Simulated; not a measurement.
# O8Mn2W2, PBE: a self-consistent calculation at fixed positions

Program: an electronic-structure code (development build), plane waves with its own PAW datasets. The cell is strained, with displaced atoms. It was generated, and needn't be a real material.

## Input

Lengths are in Å, energies in eV and positions fractional. Keys for the starting density, mixing and convergence are left out.

```yaml
crystal:
  lattice:
    - [4.85331, 0.004416, -0.048183]
    - [0.005277, 5.795927, 0.015722]
    - [0.02718, 0.013634, 4.926815]
  atoms:
    - { symbol: O, position: [0.255912, 0.367665, 0.102628] }
    - { symbol: O, position: [0.75333, 0.374092, 0.377953] }
    - { symbol: O, position: [0.762956, 0.633149, 0.889446] }
    - { symbol: O, position: [0.258398, 0.615336, 0.603666] }
    - { symbol: O, position: [0.203278, 0.105832, 0.555403] }
    - { symbol: O, position: [0.783799, 0.081635, 0.942469] }
    - { symbol: O, position: [0.792382, 0.908724, 0.456919] }
    - { symbol: O, position: [0.207634, 0.90101, 0.049008] }
    - { symbol: Mn, position: [0.483358, 0.682462, 0.246992] }
    - { symbol: Mn, position: [0.490723, 0.319959, 0.76237] }
    - { symbol: W, position: [0.9976, 0.185109, 0.259773] }
    - { symbol: W, position: [0.015811, 0.818331, 0.752068] }
kpoints:
  mp_grid: { grid: [4, 3, 4], shift: [0.0, 0.5, 0.5] }
magnetization:
  spin_polarized: false
scf:
  occupations: { method: fermi_dirac }
  lower_state_search: "off"
hamiltonian:
  pseudopotentials: { kind: paw }
  xc: pbe
basis:
  ecutwfc: 420
```

## Result

- Free energy: -33104.4689 eV per cell, -2758.7057 eV per atom (its zero depends on the PAW datasets)
- Energy extrapolated to zero smearing: -33104.2240 eV per cell
- Valence electrons: 106
- k-points at the start of the run: 24
- Spin: not polarised

Electrons near each atom are the smooth valence density's integral over a sphere (radii in Å: O 0.95, Mn 1.40, W 1.40). The spheres may overlap, only waves up to 11 Å⁻¹ are summed, and the values aren't ionic charges.

| Atom | Electrons |
|---|---|
| O 1 | 5.75 |
| O 2 | 5.82 |
| O 3 | 5.77 |
| O 4 | 5.75 |
| O 5 | 5.83 |
| O 6 | 5.73 |
| O 7 | 5.78 |
| O 8 | 5.84 |
| Mn 9 | 14.16 |
| Mn 10 | 14.20 |
| W 11 | 13.90 |
| W 12 | 13.96 |

Long-wave Fourier components of the smooth valence density, as its integral over the cell times exp(-iG·r), in electrons:

| h k l | d, Å | Re | Im |
|---|---|---|---|
| 0 1 0 | 5.796 | 0.98 | -0.16 |
| 0 0 1 | 4.927 | 0.95 | 0.41 |
| 1 0 0 | 4.854 | 1.04 | -2.79 |
| 0 1 1 | 3.764 | -0.81 | 1.16 |
| 0 1 -1 | 3.744 | 0.39 | -0.06 |
| 1 1 0 | 3.724 | 21.3 | 1.52 |
| 1 -1 0 | 3.718 | 20.3 | 1.30 |
| 1 0 -1 | 3.465 | -2.00 | -0.26 |
| 1 0 1 | 3.450 | -1.13 | 0.17 |
| 1 -1 -1 | 2.978 | -29.9 | -4.36 |
| 1 1 1 | 2.971 | -31.7 | -0.02 |
| 1 1 -1 | 2.971 | 30.0 | 3.03 |
| 1 -1 1 | 2.958 | 30.8 | -0.14 |
| 0 2 0 | 2.898 | -16.3 | 0.55 |

This state isn't known to be the ground state.
